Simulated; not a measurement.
# GeO3NSnCH8Br, r2SCAN: a self-consistent calculation at fixed positions

Program: an electronic-structure code (development build), plane waves with its own PAW datasets. The system is an isolated atom, molecule or cluster in a periodic box.

## Input

Lengths are in Å, energies in eV and positions fractional. Keys for the starting density, mixing and convergence are left out.

```yaml
crystal:
  lattice:
    - [15.342867, 0.0, 0.0]
    - [0.0, 17.063269, 0.0]
    - [0.0, 0.0, 14.4663]
  atoms:
    - { symbol: Ge, position: [0.484266243, 0.37089317, 0.488143282] }
    - { symbol: O, position: [0.513946678, 0.41120507, 0.602647303] }
    - { symbol: O, position: [0.524789549, 0.487688376, 0.593591748] }
    - { symbol: "N", position: [0.464500069, 0.524458286, 0.643207032] }
    - { symbol: O, position: [0.390859978, 0.530081611, 0.580343442] }
    - { symbol: Sn, position: [0.401533631, 0.629804889, 0.499968612] }
    - { symbol: C, position: [0.564516357, 0.416683223, 0.397426266] }
    - { symbol: H, position: [0.493933427, 0.285482145, 0.487438125] }
    - { symbol: H, position: [0.388317526, 0.393226043, 0.464446077] }
    - { symbol: H, position: [0.481511272, 0.58185644, 0.663268539] }
    - { symbol: H, position: [0.41250568, 0.714517855, 0.570796265] }
    - { symbol: H, position: [0.317493369, 0.642233549, 0.429435946] }
    - { symbol: H, position: [0.492814629, 0.625974489, 0.436997647] }
    - { symbol: H, position: [0.563672821, 0.379905859, 0.336731461] }
    - { symbol: Br, position: [0.682506631, 0.418415372, 0.443898189] }
    - { symbol: H, position: [0.545169627, 0.475110139, 0.378797426] }
kpoints:
  mp_grid: { grid: [1, 1, 1], shift: [0.0, 0.0, 0.0] }
magnetization:
  spin_polarized: false
scf:
  occupations: { method: fermi_dirac }
  lower_state_search: "off"
hamiltonian:
  pseudopotentials: { kind: paw }
  xc: r2scan
basis:
  ecutwfc: 500
```

## Result

- Free energy: -15594.3650 eV per cell, -974.6478 eV per atom (its zero depends on the PAW datasets)
- Energy extrapolated to zero smearing: -15594.3650 eV per cell
- Valence electrons: 70
- k-points at the start of the run: 1
- Spin: not polarised

Electrons near each atom are the smooth valence density's integral over a sphere (radii in Å: Ge 1.40, O 0.95, N 1.02, Sn 1.40, C 1.06, H 0.66, Br 1.40). The spheres may overlap, only waves up to 11 Å⁻¹ are summed, and the values aren't ionic charges.

| Atom | Electrons |
|---|---|
| Ge 1 | 13.78 |
| O 2 | 5.94 |
| O 3 | 6.17 |
| N 4 | 5.63 |
| O 5 | 5.74 |
| Sn 6 | 12.56 |
| C 7 | 4.31 |
| H 8 | 0.74 |
| H 9 | 0.68 |
| H 10 | 0.90 |
| H 11 | 0.63 |
| H 12 | 0.68 |
| H 13 | 0.68 |
| H 14 | 0.89 |
| Br 15 | 6.21 |
| H 16 | 0.89 |

Long-wave Fourier components of the smooth valence density, as its integral over the cell times exp(-iG·r), in electrons:

| h k l | d, Å | Re | Im |
|---|---|---|---|
| 0 1 0 | 17.063 | -55.0 | -6.67 |
| 1 0 0 | 15.343 | -59.0 | -6.45 |
| 0 0 1 | 14.466 | -60.9 | 6.68 |
| 1 1 0 | 11.409 | 57.0 | 10.6 |
| 1 -1 0 | 11.409 | 35.6 | -3.09 |
| 0 1 1 | 11.034 | 44.1 | -1.39 |
| 0 1 -1 | 11.034 | 50.0 | 12.8 |
| 1 0 1 | 10.525 | 56.0 | -1.21 |
| 1 0 -1 | 10.525 | 45.9 | 14.2 |
| 1 1 1 | 8.958 | -51.3 | -2.91 |
| 1 1 -1 | 8.958 | -46.4 | -16.7 |
| 1 -1 1 | 8.958 | -36.2 | 10.9 |
| 1 -1 -1 | 8.958 | -23.1 | -6.45 |
| 0 2 0 | 8.532 | 21.7 | 11.1 |

This state isn't known to be the ground state.
